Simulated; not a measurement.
# Sb2Ni2O2C2, r2SCAN: a self-consistent calculation at fixed positions

Program: an electronic-structure code (development build), plane waves with its own PAW datasets. The cell is a known structure type with other elements put in, then strained and with its atoms displaced. It was generated, and needn't be a real material.

## Input

Lengths are in Å, energies in eV and positions fractional. Keys for the starting density, mixing and convergence are left out.

```yaml
crystal:
  lattice:
    - [3.717062, -0.02149, -0.046954]
    - [-0.02149, 3.797469, -0.007814]
    - [-0.093998, -0.015642, 7.570927]
  atoms:
    - { symbol: Sb, position: [0.263638, 0.262067, 0.145453] }
    - { symbol: Sb, position: [0.74009, 0.753598, 0.852924] }
    - { symbol: Ni, position: [0.775876, 0.241641, 0.494836] }
    - { symbol: Ni, position: [0.262625, 0.757839, 0.514955] }
    - { symbol: O, position: [0.774985, 0.256849, 0.021352] }
    - { symbol: O, position: [0.256475, 0.741536, 0.000736] }
    - { symbol: C, position: [0.240277, 0.263507, 0.621493] }
    - { symbol: C, position: [0.763441, 0.759437, 0.376369] }
kpoints:
  mp_grid: { grid: [5, 5, 3], shift: [0.5, 0.0, 0.0] }
magnetization:
  spin_polarized: true
scf:
  occupations: { method: fermi_dirac }
hamiltonian:
  pseudopotentials: { kind: paw }
  xc: r2scan
basis:
  ecutwfc: 500
```

## Result

- Free energy: -26321.6715 eV per cell, -3290.2089 eV per atom (its zero depends on the PAW datasets)
- Energy extrapolated to zero smearing: -26321.6198 eV per cell
- Valence electrons: 86
- k-points at the start of the run: 38
- Spin: collinear, with every site's spin moment under 0.01 μB

Electrons near each atom are the smooth valence density's integral over a sphere (radii in Å: Sb 1.40, Ni 1.38, O 0.95, C 1.06). The spheres may overlap, only waves up to 11 Å⁻¹ are summed, and the values aren't ionic charges.

| Atom | Electrons |
|---|---|
| Sb 1 | 13.12 |
| Sb 2 | 12.94 |
| Ni 3 | 17.95 |
| Ni 4 | 17.91 |
| O 5 | 5.80 |
| O 6 | 5.79 |
| C 7 | 3.53 |
| C 8 | 3.46 |

Long-wave Fourier components of the smooth valence density, as its integral over the cell times exp(-iG·r), in electrons:

| h k l | d, Å | Re | Im |
|---|---|---|---|
| 0 0 1 | 7.569 | -11.8 | 0.29 |
| 0 1 0 | 3.797 | 0.43 | 0.02 |
| 0 0 2 | 3.784 | 33.7 | -3.25 |
| 1 0 0 | 3.716 | 0.70 | -0.20 |
| 0 1 -1 | 3.400 | 11.9 | -0.49 |
| 0 1 1 | 3.388 | -16.2 | 0.60 |
| 1 0 -1 | 3.369 | 7.39 | 0.11 |
| 1 0 1 | 3.303 | -10.8 | -0.15 |
| 0 1 -2 | 2.686 | 18.2 | -1.24 |
| 1 0 -2 | 2.685 | 23.4 | -0.73 |
| 0 1 2 | 2.675 | -16.1 | 0.76 |
| 1 -1 0 | 2.671 | -13.7 | 4.84 |
| 1 1 0 | 2.641 | 13.8 | -2.51 |
| 1 0 2 | 2.619 | -19.1 | 0.11 |

This state isn't known to be the ground state.
